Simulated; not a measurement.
# Se2LiV, a composed functional: a self-consistent calculation at fixed positions

Program: an electronic-structure code (development build), plane waves with its own PAW datasets. The cell is a known structure type with other elements put in, then strained and with its atoms displaced. It was generated, and needn't be a real material.

## Input

Lengths are in Å, energies in eV and positions fractional. Keys for the starting density, mixing and convergence are left out.

```yaml
crystal:
  lattice:
    - [3.639899, -0.008374, -0.010232]
    - [-1.827202, 3.153068, -0.000902]
    - [-0.01858, -0.012619, 6.586744]
  atoms:
    - { symbol: Se, position: [0.341305, 0.673589, 0.233774], spin: 0.0 }
    - { symbol: Se, position: [0.664403, 0.333779, 0.760362], spin: 0.0 }
    - { symbol: Li, position: [0.988643, 0.996766, 0.496411], spin: 0.0 }
    - { symbol: V, position: [0.991588, 0.997689, 0.002697], spin: 2.0 }
kpoints:
  mp_grid: { grid: [6, 6, 3], shift: [0, 0, 0] }
magnetization:
  spin_polarized: true
scf:
  occupations: { method: fermi_dirac }
hamiltonian:
  pseudopotentials: { kind: paw }
  xc: { exchange: pbesol, correlation: pbesol, exx: { coeff: 0.248 } }
basis:
  ecutwfc: 420
```

## Result

- Free energy: -13976.7336 eV per cell, -3494.1834 eV per atom (its zero depends on the PAW datasets)
- Energy extrapolated to zero smearing: -13976.7336 eV per cell
- Valence electrons: 48
- k-points at the start of the run: 56
- Spin: collinear
- Total spin moment of the cell: about 2.0 μB

Electrons near each atom are the smooth valence density's integral over a sphere (radii in Å: Se 1.40, Li 1.40, V 1.40). The spheres may overlap, only waves up to 11 Å⁻¹ are summed, and the values aren't ionic charges. The spin moments are the program's own, from other spheres that don't overlap.

| Atom | Electrons | Spin moment, μB |
|---|---|---|
| Se 1 | 15.17 | -0.05 |
| Se 2 | 15.13 | -0.05 |
| Li 3 | 2.64 | 0.00 |
| V 4 | 11.93 | 1.87 |

Long-wave Fourier components of the smooth valence density, as its integral over the cell times exp(-iG·r), in electrons:

| h k l | d, Å | Re | Im |
|---|---|---|---|
| 0 0 1 | 6.587 | 11.5 | -0.19 |
| 0 0 2 | 3.293 | -12.1 | -1.06 |
| 1 -1 0 | 3.158 | -0.66 | 0.37 |
| 0 1 0 | 3.149 | -0.48 | 0.42 |
| 1 0 0 | 3.145 | -1.52 | 0.80 |
| 1 -1 -1 | 2.851 | -13.0 | 0.65 |
| 1 0 -1 | 2.846 | 23.0 | -0.15 |
| 0 1 -1 | 2.845 | -13.1 | 1.06 |
| 1 -1 1 | 2.844 | 23.5 | 0.45 |
| 0 1 1 | 2.837 | 23.6 | -0.18 |
| 1 0 1 | 2.831 | -12.6 | 0.12 |
| 1 -1 -2 | 2.283 | 14.1 | 0.30 |
| 1 0 -2 | 2.282 | 19.8 | -0.02 |
| 0 1 -2 | 2.280 | 13.9 | -0.06 |

This state isn't known to be the ground state.
